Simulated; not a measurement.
# S7RbP2In, a composed functional: a self-consistent calculation at fixed positions

Program: an electronic-structure code (development build), plane waves with its own PAW datasets. The cell is a known structure type with other elements put in, at an estimated volume, with no exact symmetry. It was generated, and needn't be a real material.

## Input

Lengths are in Å, energies in eV and positions fractional. Keys for the starting density, mixing and convergence are left out.

```yaml
crystal:
  lattice:
    - [4.59672159, 5.21609706, -0.07498815]
    - [4.52558175, -5.15364885, -0.05507335]
    - [1.11191898, 0.01944057, -6.33033572]
  atoms:
    - { symbol: S, position: [0.707976, 0.630292, 0.306087] }
    - { symbol: S, position: [0.371391, 0.286645, 0.714979] }
    - { symbol: S, position: [0.887237, 0.523432, 0.80086] }
    - { symbol: S, position: [0.482525, 0.099685, 0.182746] }
    - { symbol: Rb, position: [0.923194, 0.087316, 0.494954] }
    - { symbol: P, position: [0.953692, 0.637369, 0.088884] }
    - { symbol: P, position: [0.357526, 0.047087, 0.921247] }
    - { symbol: In, position: [0.502015, 0.502181, 0.99167] }
    - { symbol: S, position: [0.023979, 0.966458, 0.987711] }
    - { symbol: S, position: [0.168594, 0.520336, 0.249887] }
    - { symbol: S, position: [0.479869, 0.826106, 0.740563] }
kpoints:
  mp_grid: { grid: [3, 3, 3], shift: [0.0, 0.0, 0.5] }
magnetization:
  spin_polarized: false
scf:
  occupations: { method: fermi_dirac }
  lower_state_search: "off"
hamiltonian:
  pseudopotentials: { kind: paw }
  xc:
    exchange: { pbe: { weight: 1.0, kappa: 0.885, mu: 0.2537 } }
    correlation: { pbe: { weight: 1.0, beta: 0.0559 } }
basis:
  ecutwfc: 420
```

## Result

- Free energy: -16830.6183 eV per cell, -1530.0562 eV per atom (its zero depends on the PAW datasets)
- Energy extrapolated to zero smearing: -16830.6183 eV per cell
- Valence electrons: 74
- k-points at the start of the run: 14
- Spin: not polarised

Electrons near each atom are the smooth valence density's integral over a sphere (radii in Å: S 1.32, Rb 1.40, P 1.39, In 1.40). The spheres may overlap, only waves up to 11 Å⁻¹ are summed, and the values aren't ionic charges.

| Atom | Electrons |
|---|---|
| S 1 | 5.37 |
| S 2 | 5.51 |
| S 3 | 5.26 |
| S 4 | 5.37 |
| Rb 5 | 7.44 |
| P 6 | 5.09 |
| P 7 | 5.27 |
| In 8 | 11.28 |
| S 9 | 5.31 |
| S 10 | 5.34 |
| S 11 | 5.28 |

Long-wave Fourier components of the smooth valence density, as its integral over the cell times exp(-iG·r), in electrons:

| h k l | d, Å | Re | Im |
|---|---|---|---|
| 1 0 0 | 6.824 | -7.04 | -0.23 |
| 0 1 0 | 6.738 | -7.08 | 0.94 |
| 0 0 1 | 6.314 | 16.0 | 0.93 |
| 1 -1 0 | 5.184 | 11.6 | -5.68 |
| 1 0 1 | 5.010 | -7.71 | -9.19 |
| 0 1 1 | 4.962 | -6.77 | 7.34 |
| 1 1 0 | 4.481 | 0.21 | -0.75 |
| 1 0 -1 | 4.332 | -11.8 | -0.63 |
| 0 1 -1 | 4.319 | -10.9 | 1.18 |
| 1 1 1 | 4.027 | 8.33 | 1.67 |
| 1 -1 1 | 4.014 | 5.14 | -10.2 |
| 1 -1 -1 | 4.000 | 3.79 | -12.3 |
| 2 0 0 | 3.412 | 17.3 | 9.40 |
| 1 1 -1 | 3.369 | -2.02 | 0.25 |

This state isn't known to be the ground state.
